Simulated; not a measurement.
# B4W4Co4, r2SCAN: a self-consistent calculation at fixed positions

Program: an electronic-structure code (development build), plane waves with its own PAW datasets. The cell matches entry 1511056 of the Crystallography Open Database, at 1.046 times its volume per atom.

## Input

Lengths are in Å, energies in eV and positions fractional. Keys for the starting density, mixing and convergence are left out.

```yaml
crystal:
  lattice:
    - [5.83088481, 0.0, 0.0]
    - [0.0, 3.25088321, 0.0]
    - [0.0, 0.0, 6.75144399]
  atoms:
    - { symbol: B, position: [0.765, 0.25, 0.623] }
    - { symbol: B, position: [0.735, 0.75, 0.123] }
    - { symbol: B, position: [0.265, 0.25, 0.877] }
    - { symbol: B, position: [0.235, 0.75, 0.377] }
    - { symbol: W, position: [0.021, 0.25, 0.18] }
    - { symbol: W, position: [0.479, 0.75, 0.68] }
    - { symbol: W, position: [0.521, 0.25, 0.32] }
    - { symbol: W, position: [0.979, 0.75, 0.82] }
    - { symbol: Co, position: [0.142, 0.25, 0.561] }
    - { symbol: Co, position: [0.358, 0.75, 0.061] }
    - { symbol: Co, position: [0.642, 0.25, 0.939] }
    - { symbol: Co, position: [0.858, 0.75, 0.439] }
kpoints:
  mp_grid: { grid: [3, 6, 3], shift: [0.0, 0.0, 0.0] }
magnetization:
  spin_polarized: false
scf:
  occupations: { method: cold, width: 0.1448 }
  lower_state_search: "off"
hamiltonian:
  pseudopotentials: { kind: paw }
  xc: r2scan
basis:
  ecutwfc: 500
```

## Result

- Free energy: -62745.4711 eV per cell, -5228.7893 eV per atom (its zero depends on the PAW datasets)
- Energy extrapolated to zero smearing: -62745.4792 eV per cell
- Valence electrons: 136
- k-points at the start of the run: 16
- Spin: not polarised

Electrons near each atom are the smooth valence density's integral over a sphere (radii in Å: B 1.15, W 1.40, Co 1.39). The spheres may overlap, only waves up to 11 Å⁻¹ are summed, and the values aren't ionic charges.

| Atom | Electrons |
|---|---|
| B 1 | 3.10 |
| B 2 | 3.10 |
| B 3 | 3.10 |
| B 4 | 3.10 |
| W 5 | 12.59 |
| W 6 | 12.59 |
| W 7 | 12.59 |
| W 8 | 12.59 |
| Co 9 | 17.53 |
| Co 10 | 17.53 |
| Co 11 | 17.53 |
| Co 12 | 17.53 |

Long-wave Fourier components of the smooth valence density, as its integral over the cell times exp(-iG·r), in electrons:

| h k l | d, Å | Re | Im |
|---|---|---|---|
| 1 0 1 | 4.413 | -17.5 | 0.00 |
| 1 0 -1 | 4.413 | -17.5 | 0.00 |
| 0 0 2 | 3.376 | 17.7 | 0.00 |
| 0 1 1 | 2.929 | -3.34 | 0.00 |
| 0 1 -1 | 2.929 | 3.34 | 0.00 |
| 1 0 2 | 2.921 | -24.5 | 0.00 |
| 1 0 -2 | 2.921 | 24.5 | 0.00 |
| 2 0 0 | 2.915 | 11.5 | 0.00 |
| 2 0 1 | 2.677 | 10.8 | 0.00 |
| 2 0 -1 | 2.677 | -10.8 | 0.00 |
| 1 1 1 | 2.617 | 29.3 | 0.00 |
| 1 1 -1 | 2.617 | 29.3 | 0.00 |
| 1 -1 1 | 2.617 | -29.3 | 0.00 |
| 1 -1 -1 | 2.617 | -29.3 | 0.00 |

This state isn't known to be the ground state.
